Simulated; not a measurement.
# La4Te4Ti4S4, a composed functional: a self-consistent calculation at fixed positions

Program: an electronic-structure code (development build), plane waves with its own PAW datasets. The cell is a known structure type with other elements put in, at an estimated volume. It was generated, and needn't be a real material.

## Input

Lengths are in Å, energies in eV and positions fractional. Keys for the starting density, mixing and convergence are left out.

```yaml
crystal:
  lattice:
    - [6.50795889, 0.0, 0.0]
    - [0.0, 7.78410169, 0.0]
    - [-0.65784957, 0.0, 7.45183586]
  atoms:
    - { symbol: La, position: [0.35383, 0.03108, 0.22166] }
    - { symbol: La, position: [0.64617, 0.53108, 0.27834] }
    - { symbol: La, position: [0.64617, 0.96892, 0.77834] }
    - { symbol: La, position: [0.35383, 0.46892, 0.72166] }
    - { symbol: Te, position: [0.12498, 0.39784, 0.27801] }
    - { symbol: Te, position: [0.87502, 0.89784, 0.22199] }
    - { symbol: Te, position: [0.87502, 0.60216, 0.72199] }
    - { symbol: Te, position: [0.12498, 0.10216, 0.77801] }
    - { symbol: Ti, position: [0.06688, 0.66396, 0.04289] }
    - { symbol: Ti, position: [0.93312, 0.16396, 0.45711] }
    - { symbol: Ti, position: [0.93312, 0.33604, 0.95711] }
    - { symbol: Ti, position: [0.06688, 0.83604, 0.54289] }
    - { symbol: S, position: [0.59187, 0.27128, 0.00154] }
    - { symbol: S, position: [0.40813, 0.77128, 0.49846] }
    - { symbol: S, position: [0.40813, 0.72872, 0.99846] }
    - { symbol: S, position: [0.59187, 0.22872, 0.50154] }
kpoints:
  mp_grid: { grid: [3, 3, 3], shift: [0.5, 0.0, 0.0] }
magnetization:
  spin_polarized: false
scf:
  occupations: { method: fermi_dirac }
  lower_state_search: "off"
hamiltonian:
  pseudopotentials: { kind: paw }
  xc:
    exchange: { pbe: { weight: 1.0, kappa: 1.145, mu: 0.1279 } }
    correlation: lda
basis:
  ecutwfc: 420
```

## Result

- Free energy: -66321.5836 eV per cell, -4145.0990 eV per atom (its zero depends on the PAW datasets)
- Energy extrapolated to zero smearing: -66321.3553 eV per cell
- Valence electrons: 180
- k-points at the start of the run: 10
- Spin: not polarised

Electrons near each atom are the smooth valence density's integral over a sphere (radii in Å: La 1.40, Te 1.40, Ti 1.40, S 1.32). The spheres may overlap, only waves up to 11 Å⁻¹ are summed, and the values aren't ionic charges.

| Atom | Electrons |
|---|---|
| La 1 | 8.26 |
| La 2 | 8.26 |
| La 3 | 8.26 |
| La 4 | 8.26 |
| Te 5 | 14.39 |
| Te 6 | 14.39 |
| Te 7 | 14.39 |
| Te 8 | 14.39 |
| Ti 9 | 11.11 |
| Ti 10 | 11.11 |
| Ti 11 | 11.11 |
| Ti 12 | 11.11 |
| S 13 | 5.52 |
| S 14 | 5.52 |
| S 15 | 5.52 |
| S 16 | 5.52 |

Long-wave Fourier components of the smooth valence density, as its integral over the cell times exp(-iG·r), in electrons:

| h k l | d, Å | Re | Im |
|---|---|---|---|
| 1 0 0 | 6.483 | 40.6 | 0.00 |
| 0 1 1 | 5.383 | -9.86 | 0.00 |
| 0 1 -1 | 5.383 | -9.86 | 0.00 |
| 1 1 0 | 4.981 | -2.86 | 0.00 |
| 1 -1 0 | 4.981 | 2.86 | 0.00 |
| 1 1 -1 | 4.277 | -22.0 | 0.00 |
| 1 -1 -1 | 4.277 | -22.0 | 0.00 |
| 1 1 1 | 4.018 | -3.03 | 0.00 |
| 1 -1 1 | 4.018 | -3.03 | 0.00 |
| 0 2 0 | 3.892 | 3.60 | 0.00 |
| 0 0 2 | 3.726 | -18.5 | 0.00 |
| 0 2 1 | 3.450 | 24.9 | 0.00 |
| 0 2 -1 | 3.450 | -24.9 | 0.00 |
| 0 1 2 | 3.361 | 21.2 | 0.00 |

This state isn't known to be the ground state.
